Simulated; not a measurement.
# Dy2Cl4, r2SCAN: a self-consistent calculation at fixed positions

Program: an electronic-structure code (development build), plane waves with its own PAW datasets. The cell is a known structure type with other elements put in, at an estimated volume. It was generated, and needn't be a real material.

## Input

Lengths are in Å, energies in eV and positions fractional. Keys for the starting density, mixing and convergence are left out.

```yaml
crystal:
  lattice:
    - [3.34557023, 3.34557023, 0.0]
    - [-3.34557023, 3.34557023, 0.0]
    - [0.0, 0.0, 6.69114046]
  atoms:
    - { symbol: Dy, position: [0.0, 0.0, 0.0], spin: 4.0 }
    - { symbol: Dy, position: [0.5, 0.5, 0.5], spin: -4.0 }
    - { symbol: Cl, position: [0.5, 0.0, 0.25] }
    - { symbol: Cl, position: [0.0, 0.5, 0.75] }
    - { symbol: Cl, position: [0.5, 0.0, 0.75] }
    - { symbol: Cl, position: [0.0, 0.5, 0.25] }
kpoints:
  mp_grid: { grid: [4, 4, 3], shift: [0.0, 0.0, 0.0] }
magnetization:
  spin_polarized: true
scf:
  occupations: { method: fermi_dirac, width: 0.0107 }
hamiltonian:
  pseudopotentials: { kind: paw }
  xc: r2scan
basis:
  ecutwfc: 500
```

## Result

- Free energy: -25585.4799 eV per cell, -4264.2466 eV per atom (its zero depends on the PAW datasets)
- Energy extrapolated to zero smearing: -25585.4782 eV per cell
- Valence electrons: 68
- k-points at the start of the run: 26 (the crystal's symmetry wasn't imposed)
- Spin: collinear
- Total spin moment of the cell: about 0.0 μB

Electrons near each atom are the smooth valence density's integral over a sphere (radii in Å: Dy 1.40, Cl 1.28). The spheres may overlap, only waves up to 11 Å⁻¹ are summed, and the values aren't ionic charges. The spin moments are the program's own, from other spheres that don't overlap.

| Atom | Electrons | Spin moment, μB |
|---|---|---|
| Dy 1 | 17.85 | 4.10 |
| Dy 2 | 17.86 | -4.10 |
| Cl 3 | 6.31 | 0.00 |
| Cl 4 | 6.31 | 0.00 |
| Cl 5 | 6.31 | 0.00 |
| Cl 6 | 6.31 | 0.00 |

Long-wave Fourier components of the smooth valence density, as the integral over the cell of the density times exp(-iG·r), in electrons:

| h k l | d, Å | Re | Im |
|---|---|---|---|
| 0 1 1 | 3.863 | 29.5 | 0.00 |
| 0 1 -1 | 3.863 | 29.5 | 0.00 |
| 1 0 1 | 3.863 | 29.5 | 0.00 |
| 1 0 -1 | 3.863 | 29.5 | 0.00 |
| 1 1 0 | 3.346 | 11.0 | 0.00 |
| 0 0 2 | 3.346 | 11.0 | 0.00 |
| 1 -1 0 | 3.346 | 11.0 | 0.00 |
| 0 2 0 | 2.366 | 30.3 | 0.00 |
| 1 1 2 | 2.366 | 30.3 | 0.00 |
| 1 1 -2 | 2.366 | 30.3 | 0.00 |
| 1 -1 2 | 2.366 | 30.3 | 0.00 |
| 1 -1 -2 | 2.366 | 30.3 | 0.00 |
| 2 0 0 | 2.366 | 30.3 | 0.00 |
| 1 2 1 | 2.018 | 17.8 | 0.00 |

This state isn't known to be the ground state. An open f shell has many self-consistent states, and a run often ends in a higher one.
